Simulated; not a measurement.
# Ca2As2P2, a composed functional: a self-consistent calculation at fixed positions

Program: an electronic-structure code (development build), plane waves with its own PAW datasets. The cell is a known structure type with other elements put in, then strained and with its atoms displaced. It was generated, and needn't be a real material.

## Input

Lengths are in Å, energies in eV and positions fractional. Keys for the starting density, mixing and convergence are left out.

```yaml
crystal:
  lattice:
    - [0.09444, 5.145825, 0.065908]
    - [3.484397, 0.064284, -0.016424]
    - [1.818824, 2.524734, -6.168537]
  atoms:
    - { symbol: Ca, position: [0.125291, 0.570696, 0.764243] }
    - { symbol: Ca, position: [0.87717, 0.388278, 0.25212] }
    - { symbol: As, position: [0.268822, 0.007588, 0.014398] }
    - { symbol: As, position: [0.761141, 0.051775, 0.976131] }
    - { symbol: P, position: [0.275428, 0.284957, 0.412365] }
    - { symbol: P, position: [0.72873, 0.684518, 0.571481] }
kpoints:
  mp_grid: { grid: [4, 5, 3], shift: [0.0, 0.5, 0.0] }
magnetization:
  spin_polarized: false
scf:
  occupations: { method: cold, width: 0.1579 }
  lower_state_search: "off"
hamiltonian:
  pseudopotentials: { kind: paw }
  xc: { exchange: r2scan, correlation: pbe }
basis:
  ecutwfc: 500
```

## Result

- Free energy: -14886.9665 eV per cell, -2481.1611 eV per atom (its zero depends on the PAW datasets)
- Energy extrapolated to zero smearing: -14886.9646 eV per cell
- Valence electrons: 60
- k-points at the start of the run: 31
- Spin: not polarised

Electrons near each atom are the smooth valence density's integral over a sphere (radii in Å: Ca 1.40, As 1.40, P 1.39). The spheres may overlap, only waves up to 11 Å⁻¹ are summed, and the values aren't ionic charges.

| Atom | Electrons |
|---|---|
| Ca 1 | 9.00 |
| Ca 2 | 8.96 |
| As 3 | 14.23 |
| As 4 | 14.29 |
| P 5 | 4.22 |
| P 6 | 4.25 |

Long-wave Fourier components of the smooth valence density, as its integral over the cell times exp(-iG·r), in electrons:

| h k l | d, Å | Re | Im |
|---|---|---|---|
| 0 0 1 | 6.191 | 20.4 | 0.41 |
| 1 0 0 | 4.793 | 9.39 | 0.02 |
| 1 0 1 | 4.706 | 5.15 | -0.53 |
| 0 1 1 | 3.361 | 13.4 | -4.03 |
| 0 1 0 | 3.344 | 9.23 | -5.45 |
| 1 0 -1 | 3.261 | -3.59 | -0.78 |
| 1 0 2 | 3.179 | -10.3 | 1.36 |
| 0 0 2 | 3.096 | 10.4 | 2.62 |
| 1 1 1 | 2.934 | -7.67 | -0.31 |
| 1 -1 0 | 2.835 | -10.5 | 0.86 |
| 0 1 2 | 2.675 | 27.8 | -1.85 |
| 1 1 0 | 2.658 | -2.35 | -1.10 |
| 0 1 -1 | 2.648 | 24.1 | -2.88 |
| 1 1 2 | 2.645 | -2.80 | 0.09 |

This state isn't known to be the ground state.
